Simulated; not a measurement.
# Br2MgO6B2, a composed functional: a self-consistent calculation at fixed positions

Program: an electronic-structure code (development build), plane waves with its own PAW datasets. The cell is a known structure type with other elements put in, at an estimated volume. It was generated, and needn't be a real material.

## Input

Lengths are in Å, energies in eV and positions fractional. Keys for the starting density, mixing and convergence are left out.

```yaml
crystal:
  lattice:
    - [0.0, 5.161605, 0.0]
    - [4.526249, -2.580803, 0.0]
    - [2.932065, 0.0, -5.357526]
  atoms:
    - { symbol: Br, position: [0.2895, 0.579, 0.183] }
    - { symbol: Br, position: [0.7105, 0.421, 0.817] }
    - { symbol: Mg, position: [0.5, 0.0, 0.5] }
    - { symbol: O, position: [0.7427, 0.9546, 0.7681] }
    - { symbol: O, position: [0.7881, 0.0454, 0.2319] }
    - { symbol: O, position: [0.2573, 0.0454, 0.2319] }
    - { symbol: O, position: [0.2119, 0.9546, 0.7681] }
    - { symbol: O, position: [0.2305, 0.461, 0.666] }
    - { symbol: O, position: [0.7695, 0.539, 0.334] }
    - { symbol: B, position: [0.065, 0.13, 0.738] }
    - { symbol: B, position: [0.935, 0.87, 0.262] }
kpoints:
  mp_grid: { grid: [4, 5, 4], shift: [0.0, 0.5, 0.5] }
magnetization:
  spin_polarized: false
scf:
  occupations: { method: fermi_dirac, width: 0.0132 }
  lower_state_search: "off"
hamiltonian:
  pseudopotentials: { kind: paw }
  xc: { exchange: r2scan, correlation: pbe }
basis:
  ecutwfc: 500
```

## Result

- Free energy: -11232.1458 eV per cell, -1021.1042 eV per atom (its zero depends on the PAW datasets)
- Energy extrapolated to zero smearing: -11232.1444 eV per cell
- Valence electrons: 66
- k-points at the start of the run: 40
- Spin: not polarised

Electrons near each atom are the smooth valence density's integral over a sphere (radii in Å: Br 1.40, Mg 1.40, O 0.95, B 1.15). The spheres may overlap, only waves up to 11 Å⁻¹ are summed, and the values aren't ionic charges.

| Atom | Electrons |
|---|---|
| Br 1 | 5.68 |
| Br 2 | 5.68 |
| Mg 3 | 9.46 |
| O 4 | 5.75 |
| O 5 | 5.75 |
| O 6 | 5.75 |
| O 7 | 5.75 |
| O 8 | 5.80 |
| O 9 | 5.80 |
| B 10 | 5.18 |
| B 11 | 5.18 |

Long-wave Fourier components of the smooth valence density, as its integral over the cell times exp(-iG·r), in electrons:

| h k l | d, Å | Re | Im |
|---|---|---|---|
| 0 0 1 | 5.357 | -7.79 | 0.00 |
| 0 1 1 | 4.338 | -1.26 | 0.00 |
| 1 0 0 | 4.328 | -3.69 | 0.00 |
| 1 -1 0 | 4.328 | -3.69 | 0.00 |
| 0 1 0 | 3.970 | 12.6 | 0.00 |
| 1 0 1 | 3.902 | 9.12 | 0.00 |
| 1 -1 -1 | 3.902 | 9.13 | 0.00 |
| 1 0 -1 | 3.004 | 2.39 | 0.00 |
| 1 -1 1 | 3.004 | 2.37 | 0.00 |
| 0 1 2 | 2.981 | -5.22 | 0.00 |
| 0 0 2 | 2.679 | -18.0 | 0.00 |
| 0 1 -1 | 2.641 | -2.78 | 0.00 |
| 1 1 1 | 2.605 | 6.58 | 0.00 |
| 1 -2 -1 | 2.605 | 6.59 | 0.00 |

This state isn't known to be the ground state.
